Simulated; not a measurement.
# Si8N12Na4, r2SCAN: a self-consistent calculation at fixed positions

Program: an electronic-structure code (development build), plane waves with its own PAW datasets. The cell is disordered. It was generated, and needn't be a real material.

## Input

Lengths are in Å, energies in eV and positions fractional. Keys for the starting density, mixing and convergence are left out.

```yaml
crystal:
  lattice:
    - [5.341209, 1.071586, 1.465148]
    - [-0.786587, 6.168189, 0.201854]
    - [-0.33869, -0.497335, 8.157628]
  atoms:
    - { symbol: Si, position: [0.847999, 0.999378, 0.160328] }
    - { symbol: Si, position: [3.7e-05, 0.241001, 0.857437] }
    - { symbol: Si, position: [0.476568, 0.701933, 0.880206] }
    - { symbol: Si, position: [0.893257, 0.558939, 0.730889] }
    - { symbol: Si, position: [0.14806, 0.719133, 0.514351] }
    - { symbol: Si, position: [0.186045, 0.200641, 0.096591] }
    - { symbol: Si, position: [0.562176, 0.289344, 0.147543] }
    - { symbol: Si, position: [0.884906, 0.529719, 0.176129] }
    - { symbol: "N", position: [0.943963, 0.919061, 0.905049] }
    - { symbol: "N", position: [0.255256, 0.987388, 0.889717] }
    - { symbol: "N", position: [0.455826, 0.912702, 0.68888] }
    - { symbol: "N", position: [0.761089, 0.93306, 0.724065] }
    - { symbol: "N", position: [0.137019, 0.435113, 0.376751] }
    - { symbol: "N", position: [0.258286, 0.507614, 0.163064] }
    - { symbol: "N", position: [0.355855, 0.204261, 0.373881] }
    - { symbol: "N", position: [0.973222, 0.781282, 0.318465] }
    - { symbol: "N", position: [0.11473, 0.76105, 0.047968] }
    - { symbol: "N", position: [0.722793, 0.49797, 0.972322] }
    - { symbol: "N", position: [0.284678, 0.016397, 0.539263] }
    - { symbol: "N", position: [0.160585, 0.485877, 0.961775] }
    - { symbol: Na, position: [0.894599, 0.132855, 0.469428] }
    - { symbol: Na, position: [0.511346, 0.277015, 0.786866] }
    - { symbol: Na, position: [0.400056, 0.855042, 0.221519] }
    - { symbol: Na, position: [0.622017, 0.585032, 0.493773] }
kpoints:
  mp_grid: { grid: [4, 3, 3], shift: [0.0, 0.0, 0.0] }
magnetization:
  spin_polarized: false
scf:
  occupations: { method: fermi_dirac }
  lower_state_search: "off"
hamiltonian:
  pseudopotentials: { kind: paw }
  xc: r2scan
basis:
  ecutwfc: 500
```

## Result

- Free energy: -15651.8288 eV per cell, -652.1595 eV per atom (its zero depends on the PAW datasets)
- Energy extrapolated to zero smearing: -15651.7149 eV per cell
- Valence electrons: 128
- k-points at the start of the run: 19
- Spin: not polarised

Electrons near each atom are the smooth valence density's integral over a sphere (radii in Å: Si 1.40, N 1.02, Na 1.40). The spheres may overlap, only waves up to 11 Å⁻¹ are summed, and the values aren't ionic charges.

| Atom | Electrons |
|---|---|
| Si 1 | 3.76 |
| Si 2 | 3.71 |
| Si 3 | 3.50 |
| Si 4 | 3.51 |
| Si 5 | 3.50 |
| Si 6 | 3.98 |
| Si 7 | 3.81 |
| Si 8 | 3.81 |
| N 9 | 4.66 |
| N 10 | 4.80 |
| N 11 | 4.61 |
| N 12 | 4.53 |
| N 13 | 4.62 |
| N 14 | 4.83 |
| N 15 | 4.60 |
| N 16 | 4.78 |
| N 17 | 4.73 |
| N 18 | 4.91 |
| N 19 | 4.56 |
| N 20 | 4.85 |
| Na 21 | 8.43 |
| Na 22 | 8.55 |
| Na 23 | 8.58 |
| Na 24 | 8.43 |

Long-wave Fourier components of the smooth valence density, as the integral over the cell of the density times exp(-iG·r), in electrons:

| h k l | d, Å | Re | Im |
|---|---|---|---|
| 0 0 1 | 7.994 | 3.32 | -2.52 |
| 0 1 0 | 6.198 | 4.11 | 4.08 |
| 1 0 0 | 5.498 | 0.44 | -8.71 |
| 1 0 1 | 5.055 | -7.41 | -14.3 |
| 0 1 -1 | 4.995 | -10.8 | -3.82 |
| 0 1 1 | 4.807 | -0.35 | 9.47 |
| 1 1 0 | 4.295 | 1.99 | -1.24 |
| 1 0 -1 | 4.141 | 14.2 | 0.17 |
| 1 1 1 | 4.020 | 1.49 | 9.38 |
| 0 0 2 | 3.997 | 3.64 | 10.1 |
| 1 -1 0 | 3.952 | 0.76 | -6.69 |
| 1 -1 1 | 3.821 | 0.72 | -0.99 |
| 1 0 2 | 3.616 | 14.5 | 9.24 |
| 1 1 -1 | 3.584 | 1.99 | 8.24 |

This state isn't known to be the ground state.
